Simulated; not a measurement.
# H2Rh2As2, a composed functional: a self-consistent calculation at fixed positions

Program: an electronic-structure code (development build), plane waves with its own PAW datasets. The cell is a known structure type with other elements put in, at an estimated volume. It was generated, and needn't be a real material.

## Input

Lengths are in Å, energies in eV and positions fractional. Keys for the starting density, mixing and convergence are left out.

```yaml
crystal:
  lattice:
    - [3.434624, 0.0, 0.0]
    - [0.0, 3.434624, 0.0]
    - [0.0, 0.0, 5.935686]
  atoms:
    - { symbol: H, position: [0.0, 0.0, 0.0] }
    - { symbol: H, position: [0.5, 0.5, 0.0] }
    - { symbol: Rh, position: [0.0, 0.5, 0.75] }
    - { symbol: Rh, position: [0.5, 0.0, 0.25] }
    - { symbol: As, position: [0.0, 0.5, 0.357] }
    - { symbol: As, position: [0.5, 0.0, 0.643] }
kpoints:
  mp_grid: { grid: [5, 5, 3], shift: [0.5, 0.5, 0.0] }
magnetization:
  spin_polarized: false
scf:
  occupations: { method: gaussian, width: 0.0224 }
  lower_state_search: "off"
hamiltonian:
  pseudopotentials: { kind: paw }
  xc: { exchange: rpw86, correlation: lda }
basis:
  ecutwfc: 420
```

## Result

- Free energy: -22874.7642 eV per cell, -3812.4607 eV per atom (its zero depends on the PAW datasets)
- Energy extrapolated to zero smearing: -22874.7636 eV per cell
- Valence electrons: 66
- k-points at the start of the run: 12
- Spin: not polarised

Electrons near each atom are the smooth valence density's integral over a sphere (radii in Å: H 0.66, Rh 1.40, As 1.40). The spheres may overlap, only waves up to 11 Å⁻¹ are summed, and the values aren't ionic charges.

| Atom | Electrons |
|---|---|
| H 1 | 0.59 |
| H 2 | 0.59 |
| Rh 3 | 16.53 |
| Rh 4 | 16.53 |
| As 5 | 14.45 |
| As 6 | 14.45 |

Long-wave Fourier components of the smooth valence density, as its integral over the cell times exp(-iG·r), in electrons:

| h k l | d, Å | Re | Im |
|---|---|---|---|
| 0 0 1 | 5.936 | -14.8 | 0.00 |
| 0 1 1 | 2.973 | 0.00 | -5.75 |
| 0 1 -1 | 2.973 | 0.00 | 5.75 |
| 1 0 1 | 2.973 | 0.00 | 5.75 |
| 1 0 -1 | 2.973 | 0.00 | -5.75 |
| 0 0 2 | 2.968 | -24.5 | 0.00 |
| 1 1 0 | 2.429 | -33.5 | 0.00 |
| 1 -1 0 | 2.429 | -33.5 | 0.00 |
| 1 1 1 | 2.248 | 11.2 | 0.00 |
| 1 1 -1 | 2.248 | 11.2 | 0.00 |
| 1 -1 1 | 2.248 | 11.2 | 0.00 |
| 1 -1 -1 | 2.248 | 11.2 | 0.00 |
| 0 1 2 | 2.246 | 0.00 | -15.5 |
| 0 1 -2 | 2.246 | 0.00 | 15.5 |

This state isn't known to be the ground state.
